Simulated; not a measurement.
# Gd4Co6, PBE: a self-consistent calculation at fixed positions

Program: an electronic-structure code (development build), plane waves with its own PAW datasets. The cell is a known structure type with other elements put in, at an estimated volume. It was generated, and needn't be a real material.

## Input

Lengths are in Å, energies in eV and positions fractional. Keys for the starting density, mixing and convergence are left out.

```yaml
crystal:
  lattice:
    - [4.76743802, 0.0, 0.0]
    - [2.38371901, -5.08376043, 0.0]
    - [0.0, 0.0, -7.663462]
  atoms:
    - { symbol: Gd, position: [0.154, 0.692, 0.593] }
    - { symbol: Gd, position: [0.346, 0.308, 0.093] }
    - { symbol: Gd, position: [0.846, 0.308, 0.407] }
    - { symbol: Gd, position: [0.654, 0.692, 0.907] }
    - { symbol: Co, position: [0.662, 0.176, 0.75] }
    - { symbol: Co, position: [0.838, 0.824, 0.25] }
    - { symbol: Co, position: [0.338, 0.824, 0.25] }
    - { symbol: Co, position: [0.162, 0.176, 0.75] }
    - { symbol: Co, position: [0.0, 0.0, 0.0] }
    - { symbol: Co, position: [0.5, 0.0, 0.5] }
kpoints:
  mp_grid: { grid: [4, 4, 3], shift: [0.0, 0.0, 0.0] }
magnetization:
  spin_polarized: true
scf:
  occupations: { method: fermi_dirac }
hamiltonian:
  pseudopotentials: { kind: paw }
  xc: pbe
basis:
  ecutwfc: 420
```

## Result

- Free energy: -68087.5631 eV per cell, -6808.7563 eV per atom (its zero depends on the PAW datasets)
- Energy extrapolated to zero smearing: -68087.3743 eV per cell
- Valence electrons: 174
- k-points at the start of the run: 26 (the crystal's symmetry wasn't imposed)
- Spin: collinear
- Total spin moment of the cell: about 23.2 μB

Electrons near each atom are the smooth valence density's integral over a sphere (radii in Å: Gd 1.40, Co 1.39). The spheres may overlap, only waves up to 11 Å⁻¹ are summed, and the values aren't ionic charges. The spin moments are the program's own, from other spheres that don't overlap.

| Atom | Electrons | Spin moment, μB |
|---|---|---|
| Gd 1 | 15.78 | 7.12 |
| Gd 2 | 15.78 | 7.12 |
| Gd 3 | 15.78 | 7.12 |
| Gd 4 | 15.78 | 7.12 |
| Co 5 | 16.78 | -1.17 |
| Co 6 | 16.78 | -1.17 |
| Co 7 | 16.78 | -1.17 |
| Co 8 | 16.78 | -1.17 |
| Co 9 | 16.71 | -1.17 |
| Co 10 | 16.71 | -1.17 |

Long-wave Fourier components of the smooth valence density, as its integral over the cell times exp(-iG·r), in electrons:

| h k l | d, Å | Re | Im |
|---|---|---|---|
| 0 1 0 | 5.084 | 37.2 | 0.00 |
| 0 1 1 | 4.236 | 24.6 | 0.00 |
| 0 1 -1 | 4.236 | -24.6 | 0.00 |
| 0 0 2 | 3.832 | -8.47 | 0.00 |
| 1 0 1 | 3.761 | 4.49 | 0.00 |
| 1 0 -1 | 3.761 | 4.49 | 0.00 |
| 1 1 1 | 3.761 | 4.49 | 0.00 |
| 1 1 -1 | 3.761 | 4.49 | 0.00 |
| 0 1 2 | 3.060 | -3.19 | 0.00 |
| 0 1 -2 | 3.060 | -3.19 | 0.00 |
| 1 0 2 | 2.866 | -30.2 | 0.00 |
| 1 0 -2 | 2.866 | 30.2 | 0.00 |
| 1 1 2 | 2.866 | 30.2 | 0.00 |
| 1 1 -2 | 2.866 | -30.2 | 0.00 |

This state isn't known to be the ground state.
